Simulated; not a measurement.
# TbS2Rb, a composed functional: a self-consistent calculation at fixed positions

Program: an electronic-structure code (development build), plane waves with its own PAW datasets. The cell matches entry 4030797 of the Crystallography Open Database, at 0.968 times its volume per atom.

## Input

Lengths are in Å, energies in eV and positions fractional. Keys for the starting density, mixing and convergence are left out.

```yaml
crystal:
  lattice:
    - [2.01772324, 1.16492856, 7.54140877]
    - [-2.01772324, 1.16492856, 7.54140877]
    - [0.0, -2.32986701, 7.54140877]
  atoms:
    - { symbol: Tb, position: [0.5, 0.5, 0.5] }
    - { symbol: S, position: [0.2315, 0.2315, 0.2315] }
    - { symbol: S, position: [0.7685, 0.7685, 0.7685] }
    - { symbol: Rb, position: [0.0, 0.0, 0.0] }
kpoints:
  mp_grid: { grid: [5, 5, 5], shift: [0.0, 0.0, 0.0] }
magnetization:
  spin_polarized: false
scf:
  occupations: { method: fermi_dirac }
  lower_state_search: "off"
hamiltonian:
  pseudopotentials: { kind: paw }
  xc:
    exchange: { pbe: { weight: 1.0, kappa: 0.8, mu: 0.1191 } }
    correlation: pbe
basis:
  ecutwfc: 420
```

## Result

- Free energy: -14790.5676 eV per cell, -3697.6419 eV per atom (its zero depends on the PAW datasets)
- Energy extrapolated to zero smearing: -14790.1625 eV per cell
- Valence electrons: 40
- k-points at the start of the run: 19
- Spin: not polarised

Electrons near each atom are the smooth valence density's integral over a sphere (radii in Å: Tb 1.40, S 1.32, Rb 1.40). The spheres may overlap, only waves up to 11 Å⁻¹ are summed, and the values aren't ionic charges.

| Atom | Electrons |
|---|---|
| Tb 1 | 16.84 |
| S 2 | 5.33 |
| S 3 | 5.33 |
| Rb 4 | 7.49 |

Long-wave Fourier components of the smooth valence density, as its integral over the cell times exp(-iG·r), in electrons:

| h k l | d, Å | Re | Im |
|---|---|---|---|
| 1 1 1 | 7.541 | -13.2 | 0.00 |
| 2 2 2 | 3.771 | 13.1 | 0.00 |
| 0 0 1 | 3.454 | -7.05 | 0.00 |
| 0 1 0 | 3.454 | -7.05 | 0.00 |
| 1 0 0 | 3.454 | -7.05 | 0.00 |
| 1 1 0 | 3.339 | 11.1 | 0.00 |
| 1 0 1 | 3.339 | 11.1 | 0.00 |
| 0 1 1 | 3.339 | 11.1 | 0.00 |
| 1 1 2 | 2.973 | 20.3 | 0.00 |
| 1 2 1 | 2.973 | 20.3 | 0.00 |
| 2 1 1 | 2.973 | 20.3 | 0.00 |
| 2 1 2 | 2.766 | -4.67 | 0.00 |
| 1 2 2 | 2.766 | -4.67 | 0.00 |
| 2 2 1 | 2.766 | -4.67 | 0.00 |

This state isn't known to be the ground state.
